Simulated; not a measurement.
# Ti3Se3, PBE: a self-consistent calculation at fixed positions

Program: an electronic-structure code (development build), plane waves with its own PAW datasets. The cell is a slab in vacuum. It was generated, and needn't be a real material.

## Input

Lengths are in Å, energies in eV and positions fractional. Keys for the starting density, mixing and convergence are left out.

```yaml
crystal:
  lattice:
    - [3.504497, 0.0, 0.0]
    - [1.670583, 9.282464, 0.0]
    - [0.0, 0.0, 19.40430574]
  atoms:
    - { symbol: Ti, position: [0.335437, 0.485618, 0.47762543], spin: 1.0 }
    - { symbol: Ti, position: [0.540758, 0.118972, 0.44987907], spin: 1.0 }
    - { symbol: Ti, position: [0.139542, 0.858242, 0.49493431], spin: 1.0 }
    - { symbol: Se, position: [0.607087, 0.954936, 0.56195289], spin: 0.0 }
    - { symbol: Se, position: [0.721781, 0.652367, 0.43804711], spin: 0.0 }
    - { symbol: Se, position: [0.882856, 0.306885, 0.52548895], spin: 0.0 }
kpoints:
  mp_grid: { grid: [5, 2, 1], shift: [0.0, 0.0, 0.0] }
magnetization:
  spin_polarized: true
scf:
  occupations: { method: fermi_dirac }
hamiltonian:
  pseudopotentials: { kind: paw }
  xc: pbe
efield:
  axis: 3
  dipole_correction: true
basis:
  ecutwfc: 420
```

## Result

- Free energy: -23907.9623 eV per cell, -3984.6604 eV per atom (its zero depends on the PAW datasets)
- Energy extrapolated to zero smearing: -23907.8622 eV per cell
- Valence electrons: 84
- k-points at the start of the run: 6
- Spin: collinear
- Total spin moment of the cell: about 3.8 μB

Electrons near each atom are the smooth valence density's integral over a sphere (radii in Å: Ti 1.40, Se 1.40). The spheres may overlap, only waves up to 11 Å⁻¹ are summed, and the values aren't ionic charges. The spin moments are the program's own, from other spheres that don't overlap.

| Atom | Electrons | Spin moment, μB |
|---|---|---|
| Ti 1 | 10.89 | 0.90 |
| Ti 2 | 10.55 | 1.25 |
| Ti 3 | 10.90 | 0.42 |
| Se 4 | 15.21 | -0.02 |
| Se 5 | 15.18 | -0.03 |
| Se 6 | 15.05 | -0.05 |

Long-wave Fourier components of the smooth valence density, as its integral over the cell times exp(-iG·r), in electrons:

| h k l | d, Å | Re | Im |
|---|---|---|---|
| 0 0 1 | 19.404 | -79.6 | -3.13 |
| 0 0 2 | 9.702 | 67.6 | 5.61 |
| 0 1 0 | 9.283 | 4.68 | 2.55 |
| 0 1 1 | 8.374 | -0.72 | 4.99 |
| 0 1 -1 | 8.374 | -7.20 | -8.61 |
| 0 1 2 | 6.707 | -3.99 | -12.3 |
| 0 1 -2 | 6.707 | 8.00 | 12.0 |
| 0 0 3 | 6.468 | -50.6 | -7.04 |
| 0 1 3 | 5.307 | 8.60 | 17.8 |
| 0 1 -3 | 5.307 | -7.26 | -12.2 |
| 0 0 4 | 4.851 | 32.0 | 7.35 |
| 0 2 0 | 4.641 | 4.81 | 4.92 |
| 0 2 1 | 4.514 | -15.4 | -2.73 |
| 0 2 -1 | 4.514 | 6.93 | -8.43 |

This state isn't known to be the ground state.
